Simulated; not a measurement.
# Lu2Cl6, LDA: a self-consistent calculation at fixed positions

Program: an electronic-structure code (development build), plane waves with its own PAW datasets. The cell is a known structure type with other elements put in, then strained and with its atoms displaced. It was generated, and needn't be a real material.

## Input

Lengths are in Å, energies in eV and positions fractional. Keys for the starting density, mixing and convergence are left out.

```yaml
crystal:
  lattice:
    - [3.739362, 6.525369, -0.169974]
    - [-3.827447, 6.576225, -0.055028]
    - [-0.065233, -0.073723, 4.133214]
  atoms:
    - { symbol: Lu, position: [0.331553, 0.333958, 0.256277] }
    - { symbol: Lu, position: [0.658411, 0.666096, 0.738853] }
    - { symbol: Cl, position: [0.385386, 0.910875, 0.249043] }
    - { symbol: Cl, position: [0.085581, 0.301329, 0.728801] }
    - { symbol: Cl, position: [0.690468, 0.378398, 0.240972] }
    - { symbol: Cl, position: [0.611318, 0.083878, 0.741859] }
    - { symbol: Cl, position: [0.913667, 0.701043, 0.234921] }
    - { symbol: Cl, position: [0.291485, 0.613976, 0.7461] }
kpoints:
  mp_grid: { grid: [3, 3, 4], shift: [0.0, 0.5, 0.0] }
magnetization:
  spin_polarized: false
scf:
  occupations: { method: cold, width: 0.1103 }
  lower_state_search: "off"
hamiltonian:
  pseudopotentials: { kind: paw }
  xc: lda
basis:
  ecutwfc: 420
```

## Result

- Free energy: -35266.5694 eV per cell, -4408.3212 eV per atom (its zero depends on the PAW datasets)
- Energy extrapolated to zero smearing: -35266.5694 eV per cell
- Valence electrons: 92
- k-points at the start of the run: 19
- Spin: not polarised

Electrons near each atom are the smooth valence density's integral over a sphere (radii in Å: Lu 1.40, Cl 1.28). The spheres may overlap, only waves up to 11 Å⁻¹ are summed, and the values aren't ionic charges.

| Atom | Electrons |
|---|---|
| Lu 1 | 22.58 |
| Lu 2 | 22.55 |
| Cl 3 | 6.17 |
| Cl 4 | 6.17 |
| Cl 5 | 6.16 |
| Cl 6 | 6.16 |
| Cl 7 | 6.16 |
| Cl 8 | 6.17 |

Long-wave Fourier components of the smooth valence density, as the integral over the cell of the density times exp(-iG·r), in electrons:

| h k l | d, Å | Re | Im |
|---|---|---|---|
| 0 1 0 | 6.590 | -24.9 | -0.02 |
| 1 1 0 | 6.547 | -23.8 | 0.15 |
| 1 0 0 | 6.509 | -25.7 | -1.02 |
| 0 0 1 | 4.130 | -2.44 | -0.06 |
| 1 2 0 | 3.804 | 28.0 | 0.38 |
| 1 -1 0 | 3.782 | 27.6 | 1.19 |
| 2 1 0 | 3.757 | 27.5 | 2.52 |
| 1 0 -1 | 3.560 | 25.8 | 0.81 |
| 1 1 -1 | 3.550 | -24.5 | 0.30 |
| 0 1 1 | 3.515 | -24.4 | 0.24 |
| 0 1 -1 | 3.485 | 25.9 | 0.42 |
| 1 1 1 | 3.439 | 26.8 | 1.23 |
| 1 0 1 | 3.419 | -23.4 | -0.36 |
| 0 2 0 | 3.295 | -19.6 | 0.27 |

This state isn't known to be the ground state.
